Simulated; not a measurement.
# Be2Li2PSb, PBE: a self-consistent calculation at fixed positions

Program: an electronic-structure code (development build), plane waves with its own PAW datasets. The cell is a crystal's, with a point defect. It was generated, and needn't be a real material.

## Input

Lengths are in Å, energies in eV and positions fractional. Keys for the starting density, mixing and convergence are left out.

```yaml
crystal:
  lattice:
    - [3.852326, -0.099529, 0.021852]
    - [-0.099529, 3.875201, 0.074657]
    - [0.036443, 0.124503, 6.236392]
  atoms:
    - { symbol: Be, position: [0.023041, 0.996435, 0.000228] }
    - { symbol: Be, position: [0.504578, 0.492313, 0.995117] }
    - { symbol: Li, position: [0.489814, 0.006488, 0.660721] }
    - { symbol: Li, position: [0.98049, 0.486751, 0.348489] }
    - { symbol: P, position: [0.499583, 0.003433, 0.220157] }
    - { symbol: Sb, position: [0.993312, 0.490105, 0.786681] }
kpoints:
  mp_grid: { grid: [5, 5, 3], shift: [0.5, 0.0, 0.0] }
magnetization:
  spin_polarized: false
scf:
  occupations: { method: fermi_dirac, width: 0.0327 }
  lower_state_search: "off"
hamiltonian:
  pseudopotentials: { kind: paw }
  xc: pbe
total_charge: -2
basis:
  ecutwfc: 420
```

## Result

- Free energy: -7819.9532 eV per cell, -1303.3255 eV per atom (its zero depends on the PAW datasets)
- Energy extrapolated to zero smearing: -7819.9460 eV per cell
- Valence electrons: 32
- k-points at the start of the run: 38
- Spin: not polarised

Electrons near each atom are the smooth valence density's integral over a sphere (radii in Å: Be 1.31, Li 1.40, P 1.39, Sb 1.40). The spheres may overlap, only waves up to 11 Å⁻¹ are summed, and the values aren't ionic charges.

| Atom | Electrons |
|---|---|
| Be 1 | 2.26 |
| Be 2 | 2.29 |
| Li 3 | 2.96 |
| Li 4 | 2.83 |
| P 5 | 4.72 |
| Sb 6 | 13.72 |

Long-wave Fourier components of the smooth valence density, as its integral over the cell times exp(-iG·r), in electrons:

| h k l | d, Å | Re | Im |
|---|---|---|---|
| 0 0 1 | 6.232 | 3.91 | 8.88 |
| 0 1 0 | 3.869 | -7.85 | -1.04 |
| 1 0 0 | 3.848 | 7.81 | 0.45 |
| 0 1 1 | 3.347 | -1.22 | -8.45 |
| 1 0 1 | 3.294 | 1.58 | 8.20 |
| 1 0 -1 | 3.256 | 1.76 | -8.24 |
| 0 1 -1 | 3.230 | -2.13 | 8.12 |
| 0 0 2 | 3.116 | -10.2 | 3.57 |
| 1 -1 0 | 2.802 | -12.5 | -0.27 |
| 1 1 0 | 2.660 | -11.9 | -1.26 |
| 1 -1 -1 | 2.574 | 0.63 | 6.44 |
| 1 -1 1 | 2.537 | 0.45 | -6.28 |
| 1 1 1 | 2.479 | 1.02 | -6.25 |
| 0 1 2 | 2.475 | 5.77 | -6.20 |

This state isn't known to be the ground state.
